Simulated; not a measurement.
# O2Nd, PBE: a self-consistent calculation at fixed positions

Program: an electronic-structure code (development build), plane waves with its own PAW datasets. The cell is a known structure type with other elements put in, then strained and with its atoms displaced. It was generated, and needn't be a real material.

## Input

Lengths are in Å, energies in eV and positions fractional. Keys for the starting density, mixing and convergence are left out.

```yaml
crystal:
  lattice:
    - [-0.048263, 2.872801, 2.889665]
    - [2.851853, -0.04692, 2.888321]
    - [2.831712, 2.851317, -0.026779]
  atoms:
    - { symbol: O, position: [0.242648, 0.205621, 0.278903] }
    - { symbol: O, position: [0.757942, 0.756589, 0.74574] }
    - { symbol: Nd, position: [0.010716, 0.993826, 0.977937] }
kpoints:
  mp_grid: { grid: [5, 5, 5], shift: [0.0, 0.0, 0.5] }
magnetization:
  spin_polarized: false
scf:
  occupations: { method: fermi_dirac }
  lower_state_search: "off"
hamiltonian:
  pseudopotentials: { kind: paw }
  xc: pbe
basis:
  ecutwfc: 420
```

## Result

- Free energy: -8468.3045 eV per cell, -2822.7682 eV per atom (its zero depends on the PAW datasets)
- Energy extrapolated to zero smearing: -8468.0683 eV per cell
- Valence electrons: 26
- k-points at the start of the run: 63
- Spin: not polarised

Electrons near each atom are the smooth valence density's integral over a sphere (radii in Å: O 0.95, Nd 1.40). The spheres may overlap, only waves up to 11 Å⁻¹ are summed, and the values aren't ionic charges.

| Atom | Electrons |
|---|---|
| O 1 | 5.55 |
| O 2 | 5.54 |
| Nd 3 | 11.38 |

Long-wave Fourier components of the smooth valence density, as its integral over the cell times exp(-iG·r), in electrons:

| h k l | d, Å | Re | Im |
|---|---|---|---|
| 1 0 0 | 3.358 | 7.84 | -0.49 |
| 0 1 0 | 3.356 | 8.92 | 0.47 |
| 0 0 1 | 3.324 | 6.24 | 1.08 |
| 1 1 1 | 3.284 | 6.17 | 0.75 |
| 1 1 0 | 2.902 | -2.38 | -1.20 |
| 1 0 1 | 2.885 | -2.61 | 1.15 |
| 0 1 1 | 2.865 | -2.72 | 0.73 |
| 1 -1 0 | 2.058 | 9.44 | -1.10 |
| 0 1 -1 | 2.055 | 9.18 | 0.84 |
| 1 0 -1 | 2.049 | 9.31 | -0.21 |
| 2 1 1 | 2.037 | 9.29 | 0.36 |
| 1 2 1 | 2.029 | 8.98 | 1.40 |
| 1 1 2 | 2.009 | 9.03 | 0.54 |
| 1 -1 1 | 1.754 | 1.04 | 0.26 |

This state isn't known to be the ground state.
